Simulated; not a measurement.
# Na2Au2O3, a composed functional: a self-consistent calculation at fixed positions

Program: an electronic-structure code (development build), plane waves with its own PAW datasets. The cell is a crystal's, with a point defect. It was generated, and needn't be a real material.

## Input

Lengths are in Å, energies in eV and positions fractional. Keys for the starting density, mixing and convergence are left out.

```yaml
crystal:
  lattice:
    - [3.908258, -0.022852, -0.027135]
    - [1.987486, -5.643035, 0.007128]
    - [0.0396, 0.02069, -5.726001]
  atoms:
    - { symbol: Na, position: [0.320352, 0.380707, 0.746849] }
    - { symbol: Na, position: [0.695625, 0.613751, 0.256856] }
    - { symbol: Au, position: [0.007527, 0.025504, 0.751976] }
    - { symbol: Au, position: [0.008986, 0.959792, 0.249126] }
    - { symbol: O, position: [0.117813, 0.776901, 0.002733] }
    - { symbol: O, position: [0.888862, 0.235795, 0.003981] }
    - { symbol: O, position: [0.115422, 0.765824, 0.498863] }
kpoints:
  mp_grid: { grid: [4, 2, 2], shift: [0, 0, 0] }
magnetization:
  spin_polarized: false
scf:
  occupations: { method: fermi_dirac, width: 0.121 }
hamiltonian:
  pseudopotentials: { kind: paw }
  xc: { exchange: pbe, correlation: pbe, exx: { coeff: 0.399 } }
basis:
  ecutwfc: 420
```

## Result

The hybrid ran on the mesh above. Its free energy and density were then corrected to a 5×3×3 mesh, by adding the change that a PBE run showed between the two meshes.

- Free energy: -30967.5653 eV per cell, -4423.9379 eV per atom (its zero depends on the PAW datasets)
- Valence electrons: 74
- k-points at the start of the run: 12
- Spin: not polarised

Electrons near each atom are the smooth valence density's integral over a sphere (radii in Å: Na 1.40, Au 1.40, O 0.95). The spheres may overlap, only waves up to 11 Å⁻¹ are summed, and the values aren't ionic charges.

| Atom | Electrons |
|---|---|
| Na 1 | 8.25 |
| Na 2 | 8.27 |
| Au 3 | 18.37 |
| Au 4 | 18.81 |
| O 5 | 5.91 |
| O 6 | 5.76 |
| O 7 | 5.80 |

Long-wave Fourier components of the smooth valence density, as its integral over the cell times exp(-iG·r), in electrons:

| h k l | d, Å | Re | Im |
|---|---|---|---|
| 0 0 1 | 5.726 | 5.45 | -0.14 |
| 0 1 0 | 5.631 | 22.0 | 6.65 |
| 0 1 -1 | 4.030 | -14.5 | -5.80 |
| 0 1 1 | 4.000 | 16.9 | -4.78 |
| 1 1 0 | 3.705 | 32.9 | 2.87 |
| 1 0 0 | 3.678 | 32.7 | -4.54 |
| 1 1 1 | 3.126 | -4.13 | -3.06 |
| 1 0 1 | 3.117 | 16.1 | 2.02 |
| 1 1 -1 | 3.096 | 11.7 | -3.65 |
| 1 0 -1 | 3.073 | -8.56 | 3.38 |
| 0 0 2 | 2.863 | -22.2 | -0.03 |
| 0 2 0 | 2.816 | 8.61 | 3.17 |
| 1 2 0 | 2.723 | 23.2 | 4.24 |
| 1 -1 0 | 2.691 | 24.6 | -6.04 |

This state isn't known to be the ground state.
